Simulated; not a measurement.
# Li2Yb2F8, PBE: a self-consistent calculation at fixed positions

Program: an electronic-structure code (development build), plane waves with its own PAW datasets. The cell is strained, with displaced atoms. It was generated, and needn't be a real material.

## Input

Lengths are in Å, energies in eV and positions fractional. Keys for the starting density, mixing and convergence are left out.

```yaml
crystal:
  lattice:
    - [0.002797, 5.085722, 0.03038]
    - [5.113882, 0.002797, -0.055991]
    - [2.616082, 2.51293, -5.295792]
  atoms:
    - { symbol: Li, position: [0.35838, 0.109413, 0.781448] }
    - { symbol: Li, position: [0.623093, 0.851897, 0.266881] }
    - { symbol: Yb, position: [0.888911, 0.612846, 0.761219] }
    - { symbol: Yb, position: [0.12273, 0.316406, 0.275587] }
    - { symbol: F, position: [0.86039, 0.675212, 0.09346] }
    - { symbol: F, position: [0.146333, 0.037355, 0.578703] }
    - { symbol: F, position: [0.552376, 0.242436, 0.082413] }
    - { symbol: F, position: [0.714869, 0.358553, 0.594715] }
    - { symbol: F, position: [0.129614, 0.346433, 0.905924] }
    - { symbol: F, position: [0.813725, 0.948181, 0.414887] }
    - { symbol: F, position: [0.446929, 0.731959, 0.915981] }
    - { symbol: F, position: [0.261386, 0.62546, 0.411164] }
kpoints:
  mp_grid: { grid: [4, 4, 4], shift: [0.5, 0.5, 0.5] }
magnetization:
  spin_polarized: false
scf:
  occupations: { method: fermi_dirac }
  lower_state_search: "off"
hamiltonian:
  pseudopotentials: { kind: paw }
  xc: pbe
basis:
  ecutwfc: 420
```

## Result

- Free energy: -34483.6772 eV per cell, -2873.6398 eV per atom (its zero depends on the PAW datasets)
- Energy extrapolated to zero smearing: -34483.3423 eV per cell
- Valence electrons: 110
- k-points at the start of the run: 32
- Spin: not polarised

Electrons near each atom are the smooth valence density's integral over a sphere (radii in Å: Li 1.40, Yb 1.40, F 0.96). The spheres may overlap, only waves up to 11 Å⁻¹ are summed, and the values aren't ionic charges.

| Atom | Electrons |
|---|---|
| Li 1 | 3.66 |
| Li 2 | 4.24 |
| Yb 3 | 22.19 |
| Yb 4 | 22.28 |
| F 5 | 6.74 |
| F 6 | 6.85 |
| F 7 | 6.77 |
| F 8 | 6.73 |
| F 9 | 6.80 |
| F 10 | 6.78 |
| F 11 | 6.74 |
| F 12 | 6.74 |

Long-wave Fourier components of the smooth valence density, as its integral over the cell times exp(-iG·r), in electrons:

| h k l | d, Å | Re | Im |
|---|---|---|---|
| 0 0 1 | 5.282 | -1.73 | 0.20 |
| 0 1 1 | 4.642 | -29.6 | -4.13 |
| 1 0 0 | 4.604 | 26.9 | -0.24 |
| 0 1 0 | 4.563 | -23.0 | -4.15 |
| 1 0 1 | 4.561 | -25.6 | 3.84 |
| 1 1 1 | 3.608 | -6.42 | 0.81 |
| 1 -1 0 | 3.603 | 4.60 | 0.31 |
| 1 -1 -1 | 3.010 | -34.3 | 4.42 |
| 1 1 2 | 2.989 | 35.2 | -2.63 |
| 1 1 0 | 2.970 | -30.0 | -4.16 |
| 1 -1 1 | 2.944 | 29.6 | -12.5 |
| 0 1 2 | 2.930 | 8.50 | -0.91 |
| 1 0 -1 | 2.911 | 6.14 | 0.79 |
| 1 0 2 | 2.879 | -6.00 | 4.86 |

This state isn't known to be the ground state.
